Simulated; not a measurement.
# Ni2Ti2Ba2, a composed functional: a self-consistent calculation at fixed positions

Program: an electronic-structure code (development build), plane waves with its own PAW datasets. The cell is a known structure type with other elements put in, at an estimated volume. It was generated, and needn't be a real material.

## Input

Lengths are in Å, energies in eV and positions fractional. Keys for the starting density, mixing and convergence are left out.

```yaml
crystal:
  lattice:
    - [4.341637, 0.0, 0.0]
    - [-2.170818, 3.759971, 0.0]
    - [0.0, 0.0, 8.670412]
  atoms:
    - { symbol: Ni, position: [0.3333, 0.6667, 0.75] }
    - { symbol: Ni, position: [0.6666, 0.3333, 0.25] }
    - { symbol: Ti, position: [0.3333, 0.6667, 0.25] }
    - { symbol: Ti, position: [0.6666, 0.3333, 0.75] }
    - { symbol: Ba, position: [0.0, 0.0, 0.0] }
    - { symbol: Ba, position: [0.0, 0.0, 0.5] }
kpoints:
  mp_grid: { grid: [3, 3, 1], shift: [0, 0, 0] }
magnetization:
  spin_polarized: false
scf:
  occupations: { method: fermi_dirac }
hamiltonian:
  pseudopotentials: { kind: paw }
  xc: { preset: r2scan0, exx: 0.263 }
basis:
  ecutwfc: 500
```

## Result

The hybrid ran on the mesh above. Its free energy and density were then corrected to a 5×5×2 mesh, by adding the change that an r2SCAN run showed between the two meshes.

- Free energy: -28614.1632 eV per cell, -4769.0272 eV per atom (its zero depends on the PAW datasets)
- Valence electrons: 80
- k-points at the start of the run: 4
- Spin: not polarised

Electrons near each atom are the smooth valence density's integral over a sphere (radii in Å: Ni 1.38, Ti 1.40, Ba 1.40). The spheres may overlap, only waves up to 11 Å⁻¹ are summed, and the values aren't ionic charges.

| Atom | Electrons |
|---|---|
| Ni 1 | 17.75 |
| Ni 2 | 17.75 |
| Ti 3 | 10.72 |
| Ti 4 | 10.72 |
| Ba 5 | 7.44 |
| Ba 6 | 7.44 |

Long-wave Fourier components of the smooth valence density, as its integral over the cell times exp(-iG·r), in electrons:

| h k l | d, Å | Re | Im |
|---|---|---|---|
| 0 0 2 | 4.335 | -38.2 | 0.00 |
| 0 1 0 | 3.760 | -13.7 | 0.00 |
| 1 -1 0 | 3.760 | -13.7 | -0.01 |
| 1 0 0 | 3.760 | -13.7 | -0.01 |
| 0 1 1 | 3.450 | -11.6 | 0.00 |
| 0 1 -1 | 3.450 | 11.6 | 0.00 |
| 1 0 1 | 3.450 | 11.6 | 0.00 |
| 1 0 -1 | 3.450 | -11.6 | 0.00 |
| 1 -1 1 | 3.450 | -11.6 | 0.00 |
| 1 -1 -1 | 3.450 | 11.6 | 0.00 |
| 0 1 2 | 2.841 | 26.3 | 0.00 |
| 0 1 -2 | 2.841 | 26.3 | 0.00 |
| 1 0 2 | 2.841 | 26.2 | 0.01 |
| 1 0 -2 | 2.841 | 26.2 | 0.01 |

This state isn't known to be the ground state.
